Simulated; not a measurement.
# Pt8Sr4, a composed functional: a self-consistent calculation at fixed positions

Program: an electronic-structure code (development build), plane waves with its own PAW datasets. The cell is a slab in vacuum. It was generated, and needn't be a real material.

## Input

Lengths are in Å, energies in eV and positions fractional. Keys for the starting density, mixing and convergence are left out.

```yaml
crystal:
  lattice:
    - [5.836326, 0.0, 0.0]
    - [2.733076, -4.895469, 0.0]
    - [0.0, 0.0, 24.53185508]
  atoms:
    - { symbol: Pt, position: [0.94921, 0.9082, 0.46873059] }
    - { symbol: Pt, position: [0.316904, 0.256513, 0.65351173] }
    - { symbol: Pt, position: [0.466602, 0.911418, 0.46059405] }
    - { symbol: Pt, position: [0.889439, 0.182441, 0.63583277] }
    - { symbol: Pt, position: [0.969051, 0.348749, 0.47015488] }
    - { symbol: Pt, position: [0.27712, 0.763342, 0.64250084] }
    - { symbol: Pt, position: [0.785534, 0.743572, 0.38220908] }
    - { symbol: Pt, position: [0.094688, 0.068418, 0.55791299] }
    - { symbol: Sr, position: [0.090326, 0.013848, 0.34648827] }
    - { symbol: Sr, position: [0.472558, 0.41411, 0.53283798] }
    - { symbol: Sr, position: [0.460478, 0.374824, 0.40884161] }
    - { symbol: Sr, position: [0.748926, 0.786847, 0.57299141] }
kpoints:
  mp_grid: { grid: [4, 4, 1], shift: [0.5, 0.5, 0.0] }
magnetization:
  spin_polarized: false
scf:
  occupations: { method: methfessel_paxton, width: 0.0486 }
  lower_state_search: "off"
hamiltonian:
  pseudopotentials: { kind: paw }
  xc: { exchange: { slater: 0.52, rpbe: 0.48 }, correlation: pbe }
efield:
  axis: 3
  dipole_correction: true
  amplitude: 0.097
basis:
  ecutwfc: 420
```

## Result

- Free energy: -112592.1093 eV per cell, -9382.6758 eV per atom (its zero depends on the PAW datasets)
- Energy extrapolated to zero smearing: -112592.1087 eV per cell
- Valence electrons: 184
- k-points at the start of the run: 8
- Spin: not polarised

Electrons near each atom are the smooth valence density's integral over a sphere (radii in Å: Pt 1.40, Sr 1.40). The spheres may overlap, only waves up to 11 Å⁻¹ are summed, and the values aren't ionic charges.

| Atom | Electrons |
|---|---|
| Pt 1 | 17.05 |
| Pt 2 | 16.70 |
| Pt 3 | 17.00 |
| Pt 4 | 17.35 |
| Pt 5 | 17.01 |
| Pt 6 | 17.02 |
| Pt 7 | 16.94 |
| Pt 8 | 17.43 |
| Sr 9 | 8.01 |
| Sr 10 | 8.13 |
| Sr 11 | 8.14 |
| Sr 12 | 8.11 |

Long-wave Fourier components of the smooth valence density, as its integral over the cell times exp(-iG·r), in electrons:

| h k l | d, Å | Re | Im |
|---|---|---|---|
| 0 0 1 | 24.532 | -148 | 18.2 |
| 0 0 2 | 12.266 | 64.9 | -17.3 |
| 0 0 3 | 8.177 | 8.10 | -4.68 |
| 0 0 4 | 6.133 | -31.8 | 31.0 |
| 1 0 0 | 5.096 | 24.5 | -7.57 |
| 1 0 1 | 4.989 | 0.95 | 0.93 |
| 1 0 -1 | 4.989 | -43.0 | 2.42 |
| 1 1 0 | 4.929 | 7.25 | -17.5 |
| 0 0 5 | 4.906 | 9.90 | -41.8 |
| 0 1 0 | 4.896 | 33.3 | -3.15 |
| 1 1 1 | 4.833 | -0.34 | 31.9 |
| 1 1 -1 | 4.833 | -8.40 | -0.62 |
| 0 1 1 | 4.801 | -8.92 | 3.84 |
| 0 1 -1 | 4.801 | -46.0 | -1.75 |

This state isn't known to be the ground state.
